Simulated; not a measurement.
# Eu4Ge2S8, r2SCAN: a self-consistent calculation at fixed positions

Program: an electronic-structure code (development build), plane waves with its own PAW datasets. The cell matches entry 1526772 of the Crystallography Open Database, at 1.003 times its volume per atom.

## Input

Lengths are in Å, energies in eV and positions fractional. Keys for the starting density, mixing and convergence are left out.

```yaml
crystal:
  lattice:
    - [6.64921395, 0.0, 0.0]
    - [0.0, 6.68024295, 0.0]
    - [-2.55030336, 0.0, 7.76137331]
  atoms:
    - { symbol: Eu, position: [0.7681, 0.25, 0.5681] }
    - { symbol: Eu, position: [0.2319, 0.75, 0.4319] }
    - { symbol: Eu, position: [0.7182, 0.25, 0.0516] }
    - { symbol: Eu, position: [0.2818, 0.75, 0.9484] }
    - { symbol: Ge, position: [0.2738, 0.75, 0.2008] }
    - { symbol: Ge, position: [0.7262, 0.25, 0.7992] }
    - { symbol: S, position: [0.0996, 0.25, 0.9245] }
    - { symbol: S, position: [0.9004, 0.75, 0.0755] }
    - { symbol: S, position: [0.4949, 0.9961, 0.261] }
    - { symbol: S, position: [0.5051, 0.4961, 0.739] }
    - { symbol: S, position: [0.5051, 0.0039, 0.739] }
    - { symbol: S, position: [0.4949, 0.5039, 0.261] }
    - { symbol: S, position: [0.0789, 0.25, 0.3734] }
    - { symbol: S, position: [0.9211, 0.75, 0.6266] }
kpoints:
  mp_grid: { grid: [3, 3, 3], shift: [0.0, 0.0, 0.5] }
magnetization:
  spin_polarized: false
scf:
  occupations: { method: fermi_dirac }
  lower_state_search: standard
hamiltonian:
  pseudopotentials: { kind: paw }
  xc: r2scan
basis:
  ecutwfc: 500
```

## Result

- Free energy: -50939.0720 eV per cell, -3638.5051 eV per atom (its zero depends on the PAW datasets)
- Energy extrapolated to zero smearing: -50938.5687 eV per cell
- Valence electrons: 144
- k-points at the start of the run: 10
- Spin: not polarised

Electrons near each atom are the smooth valence density's integral over a sphere (radii in Å: Eu 1.40, Ge 1.40, S 1.32). The spheres may overlap, only waves up to 11 Å⁻¹ are summed, and the values aren't ionic charges.

| Atom | Electrons |
|---|---|
| Eu 1 | 15.20 |
| Eu 2 | 15.20 |
| Eu 3 | 15.10 |
| Eu 4 | 15.10 |
| Ge 5 | 15.09 |
| Ge 6 | 15.09 |
| S 7 | 5.19 |
| S 8 | 5.19 |
| S 9 | 5.40 |
| S 10 | 5.40 |
| S 11 | 5.40 |
| S 12 | 5.40 |
| S 13 | 5.13 |
| S 14 | 5.13 |

Long-wave Fourier components of the smooth valence density, as its integral over the cell times exp(-iG·r), in electrons:

| h k l | d, Å | Re | Im |
|---|---|---|---|
| 0 0 1 | 7.761 | 9.54 | 0.00 |
| 1 0 0 | 6.317 | -8.92 | 0.00 |
| 1 0 -1 | 5.880 | 20.7 | 0.00 |
| 0 1 1 | 5.063 | 23.6 | 0.00 |
| 0 1 -1 | 5.063 | -23.6 | 0.00 |
| 1 1 0 | 4.590 | 63.9 | 0.00 |
| 1 -1 0 | 4.590 | -63.9 | 0.00 |
| 1 1 -1 | 4.414 | 9.43 | 0.00 |
| 1 -1 -1 | 4.414 | -9.43 | 0.00 |
| 1 0 1 | 4.288 | -31.5 | 0.00 |
| 1 0 -2 | 3.893 | -6.81 | 0.00 |
| 0 0 2 | 3.881 | 5.05 | 0.00 |
| 1 1 1 | 3.608 | 2.97 | 0.00 |
| 1 -1 1 | 3.608 | -2.97 | 0.00 |

This state isn't known to be the ground state.
